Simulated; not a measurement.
# Ni2S2Tl, r2SCAN: a self-consistent calculation at fixed positions

Program: an electronic-structure code (development build), plane waves with its own PAW datasets. The cell matches entry 1538745 of the Crystallography Open Database, at 1.035 times its volume per atom.

## Input

Lengths are in Å, energies in eV and positions fractional. Keys for the starting density, mixing and convergence are left out.

```yaml
crystal:
  lattice:
    - [-1.91793844, 1.91793844, 6.45888024]
    - [1.91793844, -1.91793844, 6.45888024]
    - [1.91793844, 1.91793844, -6.45888024]
  atoms:
    - { symbol: Ni, position: [0.75, 0.25, 0.5] }
    - { symbol: Ni, position: [0.25, 0.75, 0.5] }
    - { symbol: S, position: [0.36, 0.36, 0.0] }
    - { symbol: S, position: [0.64, 0.64, 0.0] }
    - { symbol: Tl, position: [0.0, 0.0, 0.0] }
kpoints:
  mp_grid: { grid: [5, 5, 7], shift: [0.0, 0.0, 0.0] }
magnetization:
  spin_polarized: true
scf:
  occupations: { method: gaussian, width: 0.211 }
hamiltonian:
  pseudopotentials: { kind: paw }
  xc: r2scan
basis:
  ecutwfc: 500
```

## Result

- Free energy: -24962.4328 eV per cell, -4992.4866 eV per atom (its zero depends on the PAW datasets)
- Energy extrapolated to zero smearing: -24962.4025 eV per cell
- Valence electrons: 61
- k-points at the start of the run: 54
- Spin: collinear
- Total spin moment of the cell: about 2.9 μB

Electrons near each atom are the smooth valence density's integral over a sphere (radii in Å: Ni 1.38, S 1.32, Tl 1.40). The spheres may overlap, only waves up to 11 Å⁻¹ are summed, and the values aren't ionic charges. The spin moments are the program's own, from other spheres that don't overlap.

| Atom | Electrons | Spin moment, μB |
|---|---|---|
| Ni 1 | 17.57 | 1.15 |
| Ni 2 | 17.57 | 1.15 |
| S 3 | 5.38 | 0.26 |
| S 4 | 5.38 | 0.26 |
| Tl 5 | 11.20 | 0.03 |

Long-wave Fourier components of the smooth valence density, as its integral over the cell times exp(-iG·r), in electrons:

| h k l | d, Å | Re | Im |
|---|---|---|---|
| 1 1 -1 | 6.459 | -24.4 | 0.00 |
| 0 1 0 | 3.677 | 3.87 | 0.00 |
| 0 1 -1 | 3.677 | 3.87 | 0.00 |
| 1 0 0 | 3.677 | 3.87 | 0.00 |
| 1 0 -1 | 3.677 | 3.87 | 0.00 |
| 2 2 -2 | 3.229 | 30.0 | 0.00 |
| 1 2 -1 | 2.864 | 10.8 | 0.00 |
| 1 2 -2 | 2.864 | 10.8 | 0.00 |
| 2 1 -1 | 2.864 | 10.8 | 0.00 |
| 2 1 -2 | 2.864 | 10.8 | 0.00 |
| 0 0 1 | 2.712 | -15.3 | 0.00 |
| 1 -1 0 | 2.712 | -15.3 | 0.00 |
| 0 2 -1 | 2.501 | 29.6 | 0.00 |
| 1 1 0 | 2.501 | 29.6 | 0.00 |

This state isn't known to be the ground state.
